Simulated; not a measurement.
# Bi4MnS7Rh2NiSn, PBE: a self-consistent calculation at fixed positions

Program: an electronic-structure code (development build), plane waves with its own PAW datasets. The cell is a stack of two films. It was generated, and needn't be a real material.

## Input

Lengths are in Å, energies in eV and positions fractional. Keys for the starting density, mixing and convergence are left out.

```yaml
crystal:
  lattice:
    - [7.16487, -0.000805, 0.002202]
    - [-1.213967, -3.984937, -0.000165]
    - [0.004, -0.000678, 13.014364]
  atoms:
    - { symbol: Bi, position: [0.682048, 0.043753, 0.234173] }
    - { symbol: Bi, position: [0.132397, 0.775308, 0.122531] }
    - { symbol: Bi, position: [0.19008, 0.309516, 0.4434] }
    - { symbol: Bi, position: [0.061002, 0.746443, 0.703287] }
    - { symbol: Mn, position: [0.63588, 0.051268, 0.576399] }
    - { symbol: S, position: [0.481943, 0.96781, 0.417879] }
    - { symbol: S, position: [0.788683, 0.104845, 0.732911] }
    - { symbol: S, position: [0.852681, 0.150866, 0.056858] }
    - { symbol: S, position: [0.96217, 0.702646, 0.292568] }
    - { symbol: S, position: [0.367398, 0.40373, 0.616961] }
    - { symbol: S, position: [0.916178, 0.675691, 0.534105] }
    - { symbol: S, position: [0.395657, 0.411028, 0.183234] }
    - { symbol: Rh, position: [0.341516, 0.256214, 0.918383] }
    - { symbol: Rh, position: [0.614309, 0.886018, 0.841029] }
    - { symbol: Ni, position: [0.985999, 0.075601, 0.878112] }
    - { symbol: Sn, position: [0.710723, 0.451456, 0.960989] }
kpoints:
  mp_grid: { grid: [3, 5, 2], shift: [0.0, 0.0, 0.5] }
magnetization:
  spin_polarized: false
scf:
  occupations: { method: fermi_dirac }
  lower_state_search: "off"
hamiltonian:
  pseudopotentials: { kind: paw }
  xc: pbe
basis:
  ecutwfc: 420
```

## Result

- Free energy: -84464.3788 eV per cell, -5279.0237 eV per atom (its zero depends on the PAW datasets)
- Energy extrapolated to zero smearing: -84464.0796 eV per cell
- Valence electrons: 183
- k-points at the start of the run: 15
- Spin: not polarised

Electrons near each atom are the smooth valence density's integral over a sphere (radii in Å: Bi 1.40, Mn 1.40, S 1.32, Rh 1.40, Ni 1.38, Sn 1.40). The spheres may overlap, only waves up to 11 Å⁻¹ are summed, and the values aren't ionic charges.

| Atom | Electrons |
|---|---|
| Bi 1 | 12.67 |
| Bi 2 | 12.70 |
| Bi 3 | 12.61 |
| Bi 4 | 12.76 |
| Mn 5 | 14.18 |
| S 6 | 5.28 |
| S 7 | 6.09 |
| S 8 | 5.56 |
| S 9 | 5.27 |
| S 10 | 5.18 |
| S 11 | 5.29 |
| S 12 | 5.18 |
| Rh 13 | 15.99 |
| Rh 14 | 16.69 |
| Ni 15 | 17.51 |
| Sn 16 | 12.49 |

Long-wave Fourier components of the smooth valence density, as its integral over the cell times exp(-iG·r), in electrons:

| h k l | d, Å | Re | Im |
|---|---|---|---|
| 0 0 1 | 13.014 | 21.1 | 24.0 |
| 1 0 0 | 6.854 | 5.78 | 11.6 |
| 0 0 2 | 6.507 | 6.67 | 16.2 |
| 1 0 1 | 6.066 | -4.75 | 8.66 |
| 1 0 -1 | 6.063 | 12.6 | 4.53 |
| 1 0 2 | 4.721 | -6.24 | -12.5 |
| 1 0 -2 | 4.718 | -6.55 | -4.90 |
| 0 0 3 | 4.338 | -22.9 | 30.9 |
| 1 -1 0 | 3.986 | 3.09 | 8.77 |
| 0 1 0 | 3.985 | 31.6 | -12.0 |
| 1 -1 1 | 3.812 | 11.5 | 2.71 |
| 1 -1 -1 | 3.811 | 21.8 | -21.6 |
| 0 1 1 | 3.811 | 4.14 | 7.27 |
| 0 1 -1 | 3.810 | 0.58 | -17.6 |

This state isn't known to be the ground state.
